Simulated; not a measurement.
# HTe2, PBE: a self-consistent calculation at fixed positions

Program: an electronic-structure code (development build), plane waves with its own PAW datasets. The cell is a known structure type with other elements put in, at an estimated volume. It was generated, and needn't be a real material.

## Input

Lengths are in Å, energies in eV and positions fractional. Keys for the starting density, mixing and convergence are left out.

```yaml
crystal:
  lattice:
    - [3.641726, 0.0, 0.0]
    - [-1.820863, 3.153829, 0.0]
    - [0.0, 0.0, 6.265272]
  atoms:
    - { symbol: H, position: [0.0, 0.0, 0.0] }
    - { symbol: Te, position: [0.6667, 0.3333, 0.2628] }
    - { symbol: Te, position: [0.3333, 0.6667, 0.7372] }
kpoints:
  mp_grid: { grid: [6, 6, 3], shift: [0.0, 0.0, 0.0] }
magnetization:
  spin_polarized: false
scf:
  occupations: { method: fermi_dirac, width: 0.0145 }
  lower_state_search: "off"
hamiltonian:
  pseudopotentials: { kind: paw }
  xc: pbe
basis:
  ecutwfc: 420
```

## Result

- Free energy: -13973.1420 eV per cell, -4657.7140 eV per atom (its zero depends on the PAW datasets)
- Energy extrapolated to zero smearing: -13973.1396 eV per cell
- Valence electrons: 33
- k-points at the start of the run: 34
- Spin: not polarised

Electrons near each atom are the smooth valence density's integral over a sphere (radii in Å: H 0.66, Te 1.40). The spheres may overlap, only waves up to 11 Å⁻¹ are summed, and the values aren't ionic charges.

| Atom | Electrons |
|---|---|
| H 1 | 0.46 |
| Te 2 | 13.79 |
| Te 3 | 13.79 |

Long-wave Fourier components of the smooth valence density, as its integral over the cell times exp(-iG·r), in electrons:

| h k l | d, Å | Re | Im |
|---|---|---|---|
| 0 0 1 | 6.265 | -1.33 | 0.00 |
| 0 1 0 | 3.154 | -9.05 | 0.00 |
| 1 0 0 | 3.154 | -9.05 | 0.00 |
| 1 -1 0 | 3.154 | -9.06 | 0.00 |
| 0 0 2 | 3.133 | -18.4 | 0.00 |
| 1 0 1 | 2.817 | 16.4 | 0.00 |
| 1 0 -1 | 2.817 | -13.9 | 0.00 |
| 0 1 1 | 2.817 | -13.9 | 0.00 |
| 0 1 -1 | 2.817 | 16.4 | 0.00 |
| 1 -1 1 | 2.817 | -13.9 | 0.00 |
| 1 -1 -1 | 2.817 | 16.4 | 0.00 |
| 0 1 2 | 2.223 | 9.05 | 0.00 |
| 0 1 -2 | 2.223 | 5.26 | 0.00 |
| 1 0 2 | 2.223 | 5.26 | 0.00 |

This state isn't known to be the ground state.
